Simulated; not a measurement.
# SeSc, r2SCAN: a self-consistent calculation at fixed positions

Program: an electronic-structure code (development build), plane waves with its own PAW datasets. The cell is a known structure type with other elements put in, then strained and with its atoms displaced. It was generated, and needn't be a real material.

## Input

Lengths are in Å, energies in eV and positions fractional. Keys for the starting density, mixing and convergence are left out.

```yaml
crystal:
  lattice:
    - [0.00766, 2.700119, 2.707748]
    - [2.706394, 0.000328, 2.71508]
    - [2.696397, 2.697454, 0.010325]
  atoms:
    - { symbol: Se, position: [0.059804, 0.026699, 0.98829] }
    - { symbol: Sc, position: [0.460861, 0.511009, 0.54292] }
kpoints:
  mp_grid: { grid: [6, 6, 6], shift: [0.0, 0.5, 0.5] }
magnetization:
  spin_polarized: false
scf:
  occupations: { method: fermi_dirac }
  lower_state_search: "off"
hamiltonian:
  pseudopotentials: { kind: paw }
  xc: r2scan
basis:
  ecutwfc: 500
```

## Result

- Free energy: -7621.9073 eV per cell, -3810.9537 eV per atom (its zero depends on the PAW datasets)
- Energy extrapolated to zero smearing: -7621.8838 eV per cell
- Valence electrons: 27
- k-points at the start of the run: 108
- Spin: not polarised

Electrons near each atom are the smooth valence density's integral over a sphere (radii in Å: Se 1.40, Sc 1.40). The spheres may overlap, only waves up to 11 Å⁻¹ are summed, and the values aren't ionic charges.

| Atom | Electrons |
|---|---|
| Se 1 | 15.41 |
| Sc 2 | 9.71 |

Long-wave Fourier components of the smooth valence density, as the integral over the cell of the density times exp(-iG·r), in electrons:

| h k l | d, Å | Re | Im |
|---|---|---|---|
| 1 1 1 | 3.126 | 3.50 | -4.52 |
| 0 1 0 | 3.125 | 4.56 | -1.44 |
| 1 0 0 | 3.114 | 4.08 | -5.77 |
| 0 0 1 | 3.110 | 4.89 | 2.60 |
| 1 1 0 | 2.706 | 14.4 | -4.22 |
| 1 0 1 | 2.699 | 15.5 | -3.15 |
| 0 1 1 | 2.697 | 15.5 | -2.88 |
| 1 2 1 | 1.917 | 9.74 | -5.05 |
| 2 1 1 | 1.912 | 8.70 | -4.98 |
| 0 1 -1 | 1.910 | 10.9 | -1.02 |
| 1 -1 0 | 1.909 | 10.9 | -0.35 |
| 1 1 2 | 1.907 | 10.4 | -4.22 |
| 1 0 -1 | 1.904 | 9.97 | -1.35 |
| 2 2 1 | 1.634 | 0.34 | -5.45 |

This state isn't known to be the ground state.
